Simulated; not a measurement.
# PdBr2, a composed functional: a self-consistent calculation at fixed positions

Program: an electronic-structure code (development build), plane waves with its own PAW datasets. The cell is a known structure type with other elements put in, at an estimated volume. It was generated, and needn't be a real material.

## Input

Lengths are in Å, energies in eV and positions fractional. Keys for the starting density, mixing and convergence are left out.

```yaml
crystal:
  lattice:
    - [1.99130006, 3.44903028, 0.0]
    - [-1.99130006, 3.44903028, 0.0]
    - [0.0, 0.0, 5.16546223]
  atoms:
    - { symbol: Pd, position: [0.0, 0.0, 0.0] }
    - { symbol: Br, position: [0.33333, 0.33334, 0.25] }
    - { symbol: Br, position: [0.66667, 0.66666, 0.75] }
kpoints:
  mp_grid: { grid: [4, 4, 2], shift: [0, 0, 0] }
magnetization:
  spin_polarized: false
scf:
  occupations: { method: fermi_dirac }
hamiltonian:
  pseudopotentials: { kind: paw }
  xc:
    exchange: pbe
    correlation: pbe
    exx: { coeff: 0.279, omega: 0.117 }
basis:
  ecutwfc: 420
```

## Result

The hybrid ran on the mesh above. Its free energy and density were then corrected to a 5×5×4 mesh, by adding the change that a PBE run showed between the two meshes.

- Free energy: -12546.1821 eV per cell, -4182.0607 eV per atom (its zero depends on the PAW datasets)
- Valence electrons: 32
- k-points at the start of the run: 8
- Spin: not polarised

Electrons near each atom are the smooth valence density's integral over a sphere (radii in Å: Pd 1.40, Br 1.40). The spheres may overlap, only waves up to 11 Å⁻¹ are summed, and the values aren't ionic charges.

| Atom | Electrons |
|---|---|
| Pd 1 | 17.14 |
| Br 2 | 6.05 |
| Br 3 | 6.05 |

Long-wave Fourier components of the smooth valence density, as the integral over the cell of the density times exp(-iG·r), in electrons:

| h k l | d, Å | Re | Im |
|---|---|---|---|
| 0 0 1 | 5.165 | 15.3 | 0.00 |
| 1 1 0 | 3.449 | 9.28 | 0.00 |
| 0 1 0 | 3.449 | 9.28 | 0.00 |
| 1 0 0 | 3.449 | 9.28 | 0.00 |
| 0 1 1 | 2.868 | 6.74 | 0.00 |
| 0 1 -1 | 2.868 | 15.6 | 0.00 |
| 1 0 1 | 2.868 | 6.74 | 0.00 |
| 1 0 -1 | 2.868 | 15.6 | 0.00 |
| 1 1 1 | 2.868 | 15.6 | 0.00 |
| 1 1 -1 | 2.868 | 6.74 | 0.00 |
| 0 0 2 | 2.583 | 6.29 | 0.00 |
| 0 1 2 | 2.067 | 8.63 | 0.00 |
| 0 1 -2 | 2.067 | 8.70 | 0.00 |
| 1 0 2 | 2.067 | 8.63 | 0.00 |

This state isn't known to be the ground state.
